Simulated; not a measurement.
# W2Mg2, r2SCAN: a self-consistent calculation at fixed positions

Program: an electronic-structure code (development build), plane waves with its own PAW datasets. The cell is strained, with displaced atoms. It was generated, and needn't be a real material.

## Input

Lengths are in Å, energies in eV and positions fractional. Keys for the starting density, mixing and convergence are left out.

```yaml
crystal:
  lattice:
    - [4.811105, -0.114022, 0.005189]
    - [-0.137899, 5.670829, 0.079479]
    - [0.034589, 0.068396, 4.896721]
  atoms:
    - { symbol: W, position: [0.007224, 0.171964, 0.224211] }
    - { symbol: W, position: [0.983298, 0.820628, 0.748257] }
    - { symbol: Mg, position: [0.521844, 0.699936, 0.26554] }
    - { symbol: Mg, position: [0.47284, 0.332583, 0.776431] }
kpoints:
  mp_grid: { grid: [4, 3, 4], shift: [0.5, 0.5, 0.0] }
magnetization:
  spin_polarized: false
scf:
  occupations: { method: fermi_dirac }
  lower_state_search: "off"
hamiltonian:
  pseudopotentials: { kind: paw }
  xc: r2scan
basis:
  ecutwfc: 500
```

## Result

- Free energy: -24636.5112 eV per cell, -6159.1278 eV per atom (its zero depends on the PAW datasets)
- Energy extrapolated to zero smearing: -24636.4345 eV per cell
- Valence electrons: 48
- k-points at the start of the run: 24
- Spin: not polarised

Electrons near each atom are the smooth valence density's integral over a sphere (radii in Å: W 1.40, Mg 1.40). The spheres may overlap, only waves up to 11 Å⁻¹ are summed, and the values aren't ionic charges.

| Atom | Electrons |
|---|---|
| W 1 | 11.75 |
| W 2 | 11.74 |
| Mg 3 | 8.61 |
| Mg 4 | 8.61 |

Long-wave Fourier components of the smooth valence density, as its integral over the cell times exp(-iG·r), in electrons:

| h k l | d, Å | Re | Im |
|---|---|---|---|
| 0 1 0 | 5.664 | 3.37 | 0.97 |
| 0 0 1 | 4.895 | 2.22 | 0.07 |
| 1 0 0 | 4.807 | 4.63 | 0.36 |
| 0 1 1 | 3.756 | -1.68 | -4.95 |
| 1 -1 0 | 3.755 | 17.7 | 1.05 |
| 0 1 -1 | 3.653 | 1.89 | -1.46 |
| 1 1 0 | 3.581 | 10.5 | 0.02 |
| 1 0 1 | 3.446 | 1.79 | -0.21 |
| 1 0 -1 | 3.414 | -0.27 | -0.57 |
| 1 -1 -1 | 2.996 | -22.6 | -1.94 |
| 1 -1 1 | 2.963 | 24.4 | 1.00 |
| 1 1 1 | 2.925 | -25.1 | 1.15 |
| 1 1 -1 | 2.857 | 26.0 | 0.20 |
| 0 2 0 | 2.832 | -16.7 | 1.50 |

This state isn't known to be the ground state.
